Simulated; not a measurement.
# F6Cs2OK, a composed functional: a self-consistent calculation at fixed positions

Program: an electronic-structure code (development build), plane waves with its own PAW datasets. The cell is a known structure type with other elements put in, at an estimated volume. It was generated, and needn't be a real material.

## Input

Lengths are in Å, energies in eV and positions fractional. Keys for the starting density, mixing and convergence are left out.

```yaml
crystal:
  lattice:
    - [0.0, 6.082441, 0.0]
    - [6.082441, 0.0, 0.0]
    - [3.041221, 3.041221, -4.45857]
  atoms:
    - { symbol: F, position: [0.218, 0.218, 0.564] }
    - { symbol: F, position: [0.782, 0.782, 0.436] }
    - { symbol: F, position: [0.21, 0.21, 0.0] }
    - { symbol: F, position: [0.21, 0.79, 0.0] }
    - { symbol: F, position: [0.79, 0.79, 0.0] }
    - { symbol: F, position: [0.79, 0.21, 0.0] }
    - { symbol: Cs, position: [0.25, 0.75, 0.5] }
    - { symbol: Cs, position: [0.75, 0.25, 0.5] }
    - { symbol: O, position: [0.0, 0.0, 0.0] }
    - { symbol: K, position: [0.5, 0.5, 0.0] }
kpoints:
  mp_grid: { grid: [2, 2, 3], shift: [0, 0, 0] }
magnetization:
  spin_polarized: false
scf:
  occupations: { method: fermi_dirac }
hamiltonian:
  pseudopotentials: { kind: paw }
  xc: { preset: r2scan0, exx: 0.267 }
basis:
  ecutwfc: 500
```

## Result

The hybrid ran on the mesh above. Its free energy and density were then corrected to a 4×4×4 mesh, by adding the change that an r2SCAN run showed between the two meshes.

- Free energy: -18331.2037 eV per cell, -1833.1204 eV per atom (its zero depends on the PAW datasets)
- Valence electrons: 75
- k-points at the start of the run: 6
- Spin: not polarised

Electrons near each atom are the smooth valence density's integral over a sphere (radii in Å: F 0.96, Cs 1.40, O 0.95, K 1.40). The spheres may overlap, only waves up to 11 Å⁻¹ are summed, and the values aren't ionic charges.

| Atom | Electrons |
|---|---|
| F 1 | 6.66 |
| F 2 | 6.66 |
| F 3 | 6.62 |
| F 4 | 6.62 |
| F 5 | 6.62 |
| F 6 | 6.62 |
| Cs 7 | 6.70 |
| Cs 8 | 6.70 |
| O 9 | 4.98 |
| K 10 | 7.92 |

Long-wave Fourier components of the smooth valence density, as its integral over the cell times exp(-iG·r), in electrons:

| h k l | d, Å | Re | Im |
|---|---|---|---|
| 0 1 0 | 5.025 | 7.15 | 0.00 |
| 1 0 0 | 5.025 | 7.15 | 0.00 |
| 0 1 1 | 5.025 | 7.15 | 0.00 |
| 1 0 1 | 5.025 | 7.15 | 0.00 |
| 0 0 1 | 4.459 | 14.3 | 0.00 |
| 1 1 1 | 4.301 | 15.3 | 0.00 |
| 1 -1 0 | 4.301 | 15.3 | 0.00 |
| 1 1 0 | 3.095 | 6.53 | 0.00 |
| 1 1 2 | 3.095 | 6.53 | 0.00 |
| 1 -1 1 | 3.095 | 6.53 | 0.00 |
| 1 -1 -1 | 3.095 | 6.53 | 0.00 |
| 0 2 1 | 3.041 | 7.04 | 0.00 |
| 2 0 1 | 3.041 | 7.04 | 0.00 |
| 0 1 2 | 2.671 | -1.73 | 0.00 |

This state isn't known to be the ground state.
